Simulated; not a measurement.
# Cs2Sn2Br4, a composed functional: a self-consistent calculation at fixed positions

Program: an electronic-structure code (development build), plane waves with its own PAW datasets. The cell is a known structure type with other elements put in, at an estimated volume. It was generated, and needn't be a real material.

## Input

Lengths are in Å, energies in eV and positions fractional. Keys for the starting density, mixing and convergence are left out.

```yaml
crystal:
  lattice:
    - [0.0, 4.641476, 0.0]
    - [10.090827, -2.320738, 0.0]
    - [0.0, 0.0, -6.032895]
  atoms:
    - { symbol: Cs, position: [0.583, 0.166, 0.75] }
    - { symbol: Cs, position: [0.417, 0.834, 0.25] }
    - { symbol: Sn, position: [0.2, 0.4, 0.25] }
    - { symbol: Sn, position: [0.8, 0.6, 0.75] }
    - { symbol: Br, position: [0.929, 0.858, 0.75] }
    - { symbol: Br, position: [0.071, 0.142, 0.25] }
    - { symbol: Br, position: [0.22, 0.44, 0.75] }
    - { symbol: Br, position: [0.78, 0.56, 0.25] }
kpoints:
  mp_grid: { grid: [3, 1, 2], shift: [0, 0, 0] }
magnetization:
  spin_polarized: false
scf:
  occupations: { method: fermi_dirac }
hamiltonian:
  pseudopotentials: { kind: paw }
  xc: { preset: r2scan0, exx: 0.148 }
basis:
  ecutwfc: 500
```

## Result

The hybrid ran on the mesh above. Its free energy and density were then corrected to a 4×2×3 mesh, by adding the change that an r2SCAN run showed between the two meshes.

- Free energy: -34625.0542 eV per cell, -4328.1318 eV per atom (its zero depends on the PAW datasets)
- Valence electrons: 74
- k-points at the start of the run: 4
- Spin: not polarised

Electrons near each atom are the smooth valence density's integral over a sphere (radii in Å: Cs 1.40, Sn 1.40, Br 1.40). The spheres may overlap, only waves up to 11 Å⁻¹ are summed, and the values aren't ionic charges.

| Atom | Electrons |
|---|---|
| Cs 1 | 6.68 |
| Cs 2 | 6.68 |
| Sn 3 | 12.17 |
| Sn 4 | 12.17 |
| Br 5 | 6.16 |
| Br 6 | 6.16 |
| Br 7 | 6.15 |
| Br 8 | 6.15 |

Long-wave Fourier components of the smooth valence density, as its integral over the cell times exp(-iG·r), in electrons:

| h k l | d, Å | Re | Im |
|---|---|---|---|
| 0 1 0 | 10.091 | -17.2 | 0.00 |
| 0 1 1 | 5.178 | -7.40 | 0.00 |
| 0 1 -1 | 5.178 | 7.40 | 0.00 |
| 0 2 0 | 5.045 | 6.57 | 0.00 |
| 1 0 0 | 4.523 | 8.00 | 0.00 |
| 1 -1 0 | 4.523 | 8.00 | 0.00 |
| 0 2 1 | 3.870 | 12.4 | 0.00 |
| 0 2 -1 | 3.870 | -12.4 | 0.00 |
| 1 1 0 | 3.820 | -18.3 | 0.00 |
| 1 -2 0 | 3.820 | -18.3 | 0.00 |
| 1 0 1 | 3.619 | -17.7 | 0.00 |
| 1 0 -1 | 3.619 | 17.7 | 0.00 |
| 1 -1 1 | 3.619 | 17.7 | 0.00 |
| 1 -1 -1 | 3.619 | -17.7 | 0.00 |

This state isn't known to be the ground state.
